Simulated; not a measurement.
# Sn2Gd2Pt2, PBE with spin-orbit coupling: a self-consistent calculation at fixed positions

Program: an electronic-structure code (development build), plane waves with its own PAW datasets. The cell is a known structure type with other elements put in, at an estimated volume. It was generated, and needn't be a real material.

## Input

Lengths are in Å, energies in eV and positions fractional. Keys for the starting density, mixing and convergence are left out.

```yaml
crystal:
  lattice:
    - [2.32566641, 4.02817165, 0.0]
    - [-2.32566641, 4.02817165, 0.0]
    - [0.0, 0.0, 7.39778182]
  atoms:
    - { symbol: Sn, position: [0.6667, 0.6666, 0.47249] }
    - { symbol: Sn, position: [0.3334, 0.3333, 0.97249] }
    - { symbol: Gd, position: [0.0, 0.0, 0.2498], spin: 7, spin_axis: [0.5, 0.86603, 0.0] }
    - { symbol: Gd, position: [0.0, 0.0, 0.7498], spin: 7, spin_axis: [0.5, 0.86603, 0.0] }
    - { symbol: Pt, position: [0.6667, 0.6666, 0.07] }
    - { symbol: Pt, position: [0.3334, 0.3333, 0.57] }
kpoints:
  mp_grid: { grid: [5, 5, 3], shift: [0.0, 0.0, 0.0] }
magnetization:
  noncollinear: true
  spin_orbit: true
scf:
  occupations: { method: fermi_dirac }
hamiltonian:
  pseudopotentials: { kind: paw_fr }
  xc: pbe
basis:
  ecutwfc: 420
```

## Result

- Free energy: -55858.6233 eV per cell, -9309.7705 eV per atom (its zero depends on the PAW datasets)
- Energy extrapolated to zero smearing: -55858.5499 eV per cell
- Valence electrons: 100
- k-points at the start of the run: 75
- Spin: spinor wavefunctions
- Total spin moment of the cell: about (7.0, 12.2, 0.0) μB

Electrons near each atom are the smooth valence density's integral over a sphere (radii in Å: Sn 1.40, Gd 1.40, Pt 1.40). The spheres may overlap, only waves up to 11 Å⁻¹ are summed, and the values aren't ionic charges. The spin moments are the program's own, under a smooth weight round each atom that overlaps its neighbours', so an atom can show some of a neighbour's spin and they needn't add up to the total.

| Atom | Electrons | Spin moment (x, y, z), μB |
|---|---|---|
| Sn 1 | 12.39 | 0.00, 0.00, 0.00 |
| Sn 2 | 12.39 | 0.00, 0.00, 0.00 |
| Gd 3 | 15.73 | 3.30, 5.72, 0.00 |
| Gd 4 | 15.73 | 3.30, 5.72, 0.00 |
| Pt 5 | 16.98 | 0.00, 0.01, 0.00 |
| Pt 6 | 16.98 | 0.00, 0.01, 0.00 |

Long-wave Fourier components of the smooth valence density, as the integral over the cell of the density times exp(-iG·r), in electrons:

| h k l | d, Å | Re | Im |
|---|---|---|---|
| 0 1 0 | 4.028 | 2.02 | -0.01 |
| 1 0 0 | 4.028 | 2.02 | 0.01 |
| 1 1 0 | 4.028 | 2.03 | 0.00 |
| 0 0 2 | 3.699 | 9.94 | -13.4 |
| 0 1 1 | 3.538 | 12.0 | 3.67 |
| 0 1 -1 | 3.538 | -12.0 | 3.66 |
| 1 0 1 | 3.538 | 12.0 | 3.66 |
| 1 0 -1 | 3.538 | -12.0 | 3.67 |
| 1 1 1 | 3.538 | -12.0 | -3.67 |
| 1 1 -1 | 3.538 | 12.0 | -3.67 |
| 0 1 2 | 2.724 | -32.3 | 4.94 |
| 0 1 -2 | 2.724 | -32.3 | -4.95 |
| 1 0 2 | 2.724 | -32.3 | 4.95 |
| 1 0 -2 | 2.724 | -32.3 | -4.94 |

This state isn't known to be the ground state.
